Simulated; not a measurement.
# Ni4B4Cu4, a composed functional: a self-consistent calculation at fixed positions

Program: an electronic-structure code (development build), plane waves with its own PAW datasets. The cell is a known structure type with other elements put in, then strained and with its atoms displaced. It was generated, and needn't be a real material.

## Input

Lengths are in Å, energies in eV and positions fractional. Keys for the starting density, mixing and convergence are left out.

```yaml
crystal:
  lattice:
    - [0.085318, 4.084967, 3.261465]
    - [-0.055136, -3.975225, 3.11372]
    - [4.726187, 0.025293, -3.164401]
  atoms:
    - { symbol: Ni, position: [0.655804, 0.617865, 0.274376] }
    - { symbol: Ni, position: [0.354459, 0.367967, 0.72464] }
    - { symbol: Ni, position: [0.129818, 0.607668, 0.242928] }
    - { symbol: Ni, position: [0.375532, 0.900327, 0.782681] }
    - { symbol: B, position: [0.70256, 0.306281, 0.964832] }
    - { symbol: B, position: [0.336324, 0.727088, 0.023715] }
    - { symbol: B, position: [0.472766, 0.585356, 0.521887] }
    - { symbol: B, position: [0.060638, 0.952729, 0.470633] }
    - { symbol: Cu, position: [0.866003, 0.545176, 0.730907] }
    - { symbol: Cu, position: [0.819435, 0.140356, 0.270533] }
    - { symbol: Cu, position: [0.88502, 0.058151, 0.777415] }
    - { symbol: Cu, position: [0.294362, 0.110975, 0.231434] }
kpoints:
  mp_grid: { grid: [4, 4, 4], shift: [0.5, 0.0, 0.5] }
magnetization:
  spin_polarized: false
scf:
  occupations: { method: fermi_dirac, width: 0.0763 }
  lower_state_search: "off"
hamiltonian:
  pseudopotentials: { kind: paw }
  xc: { exchange: r2scan, correlation: pbe }
basis:
  ecutwfc: 500
```

## Result

- Free energy: -50527.4994 eV per cell, -4210.6249 eV per atom (its zero depends on the PAW datasets)
- Energy extrapolated to zero smearing: -50527.4672 eV per cell
- Valence electrons: 160
- k-points at the start of the run: 32
- Spin: not polarised

Electrons near each atom are the smooth valence density's integral over a sphere (radii in Å: Ni 1.38, B 1.15, Cu 1.40). The spheres may overlap, only waves up to 11 Å⁻¹ are summed, and the values aren't ionic charges.

| Atom | Electrons |
|---|---|
| Ni 1 | 18.29 |
| Ni 2 | 18.34 |
| Ni 3 | 18.31 |
| Ni 4 | 18.38 |
| B 5 | 3.15 |
| B 6 | 3.12 |
| B 7 | 3.09 |
| B 8 | 3.18 |
| Cu 9 | 18.78 |
| Cu 10 | 18.84 |
| Cu 11 | 18.89 |
| Cu 12 | 18.96 |

Long-wave Fourier components of the smooth valence density, as its integral over the cell times exp(-iG·r), in electrons:

| h k l | d, Å | Re | Im |
|---|---|---|---|
| 0 0 1 | 4.739 | -0.37 | -0.40 |
| 1 0 0 | 4.535 | 5.48 | -0.30 |
| 1 0 -1 | 4.429 | -0.73 | -2.67 |
| 0 1 -1 | 4.387 | 7.68 | -1.35 |
| 0 1 0 | 4.337 | 0.43 | -4.96 |
| 1 -1 0 | 4.027 | -0.07 | -2.93 |
| 1 1 -1 | 3.186 | 2.53 | 0.38 |
| 1 -1 1 | 3.121 | -8.86 | 1.80 |
| 1 -1 -1 | 3.018 | -8.21 | -0.75 |
| 1 0 1 | 2.719 | -0.81 | -5.88 |
| 0 1 -2 | 2.675 | 3.11 | -6.18 |
| 1 1 0 | 2.655 | 0.26 | -7.61 |
| 1 0 -2 | 2.650 | 3.46 | -1.41 |
| 0 1 1 | 2.640 | 8.37 | 1.24 |

This state isn't known to be the ground state.
